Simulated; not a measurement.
# Cl8Ge4, r2SCAN: a self-consistent calculation at fixed positions

Program: an electronic-structure code (development build), plane waves with its own PAW datasets. The cell is a known structure type with other elements put in, at an estimated volume. It was generated, and needn't be a real material.

## Input

Lengths are in Å, energies in eV and positions fractional. Keys for the starting density, mixing and convergence are left out.

```yaml
crystal:
  lattice:
    - [6.879304, 0.0, 0.0]
    - [-1.740575, 6.527803, 0.0]
    - [-0.218235, -3.498371, 5.91031]
  atoms:
    - { symbol: Cl, position: [0.7089, 0.4893, 0.1221] }
    - { symbol: Cl, position: [0.2911, 0.5107, 0.8779] }
    - { symbol: Cl, position: [0.2228, 0.4875, 0.36] }
    - { symbol: Cl, position: [0.7772, 0.5125, 0.64] }
    - { symbol: Ge, position: [0.4937, 0.3038, 0.302] }
    - { symbol: Ge, position: [0.5063, 0.6962, 0.698] }
    - { symbol: Cl, position: [0.222, 0.983, 0.362] }
    - { symbol: Cl, position: [0.778, 0.017, 0.638] }
    - { symbol: Ge, position: [0.4943, 0.7474, 0.3027] }
    - { symbol: Ge, position: [0.5057, 0.2526, 0.6973] }
    - { symbol: Cl, position: [0.7089, 0.9893, 0.1221] }
    - { symbol: Cl, position: [0.2911, 0.0107, 0.8779] }
kpoints:
  mp_grid: { grid: [3, 3, 3], shift: [0.0, 0.5, 0.0] }
magnetization:
  spin_polarized: false
scf:
  occupations: { method: fermi_dirac }
  lower_state_search: "off"
hamiltonian:
  pseudopotentials: { kind: paw }
  xc: r2scan
basis:
  ecutwfc: 500
```

## Result

- Free energy: -25885.3312 eV per cell, -2157.1109 eV per atom (its zero depends on the PAW datasets)
- Energy extrapolated to zero smearing: -25885.3311 eV per cell
- Valence electrons: 112
- k-points at the start of the run: 14
- Spin: not polarised

Electrons near each atom are the smooth valence density's integral over a sphere (radii in Å: Cl 1.28, Ge 1.40). The spheres may overlap, only waves up to 11 Å⁻¹ are summed, and the values aren't ionic charges.

| Atom | Electrons |
|---|---|
| Cl 1 | 6.26 |
| Cl 2 | 6.26 |
| Cl 3 | 6.33 |
| Cl 4 | 6.33 |
| Ge 5 | 12.75 |
| Ge 6 | 12.75 |
| Cl 7 | 6.22 |
| Cl 8 | 6.22 |
| Ge 9 | 12.73 |
| Ge 10 | 12.73 |
| Cl 11 | 6.18 |
| Cl 12 | 6.18 |

Long-wave Fourier components of the smooth valence density, as its integral over the cell times exp(-iG·r), in electrons:

| h k l | d, Å | Re | Im |
|---|---|---|---|
| 1 0 0 | 6.532 | -52.0 | 0.00 |
| 0 0 1 | 5.910 | -14.1 | 0.00 |
| 0 1 -1 | 5.809 | 1.15 | 0.00 |
| 0 1 0 | 5.617 | -8.22 | 0.00 |
| 1 -1 0 | 5.122 | 8.03 | 0.00 |
| 1 0 -1 | 4.852 | 12.2 | 0.00 |
| 1 -1 1 | 4.681 | -0.87 | 0.00 |
| 1 1 -1 | 4.066 | -1.97 | 0.00 |
| 1 0 1 | 4.028 | 5.42 | 0.00 |
| 1 1 0 | 3.723 | 7.67 | 0.00 |
| 0 1 -2 | 3.433 | 6.89 | 0.00 |
| 1 -1 -1 | 3.374 | -3.68 | 0.00 |
| 0 1 1 | 3.315 | 3.56 | 0.00 |
| 2 -1 0 | 3.308 | -7.13 | 0.00 |

This state isn't known to be the ground state.
